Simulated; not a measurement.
# NaHgCl3, r2SCAN0: a self-consistent calculation at fixed positions

Program: an electronic-structure code (development build), plane waves with its own PAW datasets. The cell is a known structure type with other elements put in, at an estimated volume. It was generated, and needn't be a real material.

## Input

Lengths are in Å, energies in eV and positions fractional. Keys for the starting density, mixing and convergence are left out.

```yaml
crystal:
  lattice:
    - [5.121076, 0.0, 0.0]
    - [0.0, 5.121076, 0.0]
    - [0.0, 0.0, 5.121076]
  atoms:
    - { symbol: Na, position: [0.0, 0.0, 0.0] }
    - { symbol: Hg, position: [0.5, 0.5, 0.5] }
    - { symbol: Cl, position: [0.0, 0.5, 0.5] }
    - { symbol: Cl, position: [0.5, 0.0, 0.5] }
    - { symbol: Cl, position: [0.5, 0.5, 0.0] }
kpoints:
  mp_grid: { grid: [2, 2, 2], shift: [0, 0, 0] }
magnetization:
  spin_polarized: false
scf:
  occupations: { method: fermi_dirac }
hamiltonian:
  pseudopotentials: { kind: paw }
  xc: r2scan0
basis:
  ecutwfc: 500
```

## Result

The hybrid ran on the mesh above. Its free energy and density were then corrected to a 4×4×4 mesh, by adding the change that an r2SCAN run showed between the two meshes.

- Free energy: -18568.9308 eV per cell, -3713.7862 eV per atom (its zero depends on the PAW datasets)
- Valence electrons: 50
- k-points at the start of the run: 4
- Spin: not polarised

Electrons near each atom are the smooth valence density's integral over a sphere (radii in Å: Na 1.40, Hg 1.40, Cl 1.28). The spheres may overlap, only waves up to 11 Å⁻¹ are summed, and the values aren't ionic charges.

| Atom | Electrons |
|---|---|
| Na 1 | 8.01 |
| Hg 2 | 18.47 |
| Cl 3 | 6.29 |
| Cl 4 | 6.29 |
| Cl 5 | 6.29 |

Long-wave Fourier components of the smooth valence density, as its integral over the cell times exp(-iG·r), in electrons:

| h k l | d, Å | Re | Im |
|---|---|---|---|
| 0 0 1 | 5.121 | -14.5 | 0.00 |
| 0 1 0 | 5.121 | -14.5 | 0.00 |
| 1 0 0 | 5.121 | -14.5 | 0.00 |
| 0 1 1 | 3.621 | 16.7 | 0.00 |
| 0 1 -1 | 3.621 | 16.7 | 0.00 |
| 1 0 1 | 3.621 | 16.7 | 0.00 |
| 1 0 -1 | 3.621 | 16.7 | 0.00 |
| 1 1 0 | 3.621 | 16.7 | 0.00 |
| 1 -1 0 | 3.621 | 16.7 | 0.00 |
| 1 1 1 | 2.957 | 4.62 | 0.00 |
| 1 1 -1 | 2.957 | 4.62 | 0.00 |
| 1 -1 1 | 2.957 | 4.62 | 0.00 |
| 1 -1 -1 | 2.957 | 4.62 | 0.00 |
| 0 0 2 | 2.561 | 25.1 | 0.00 |

This state isn't known to be the ground state.
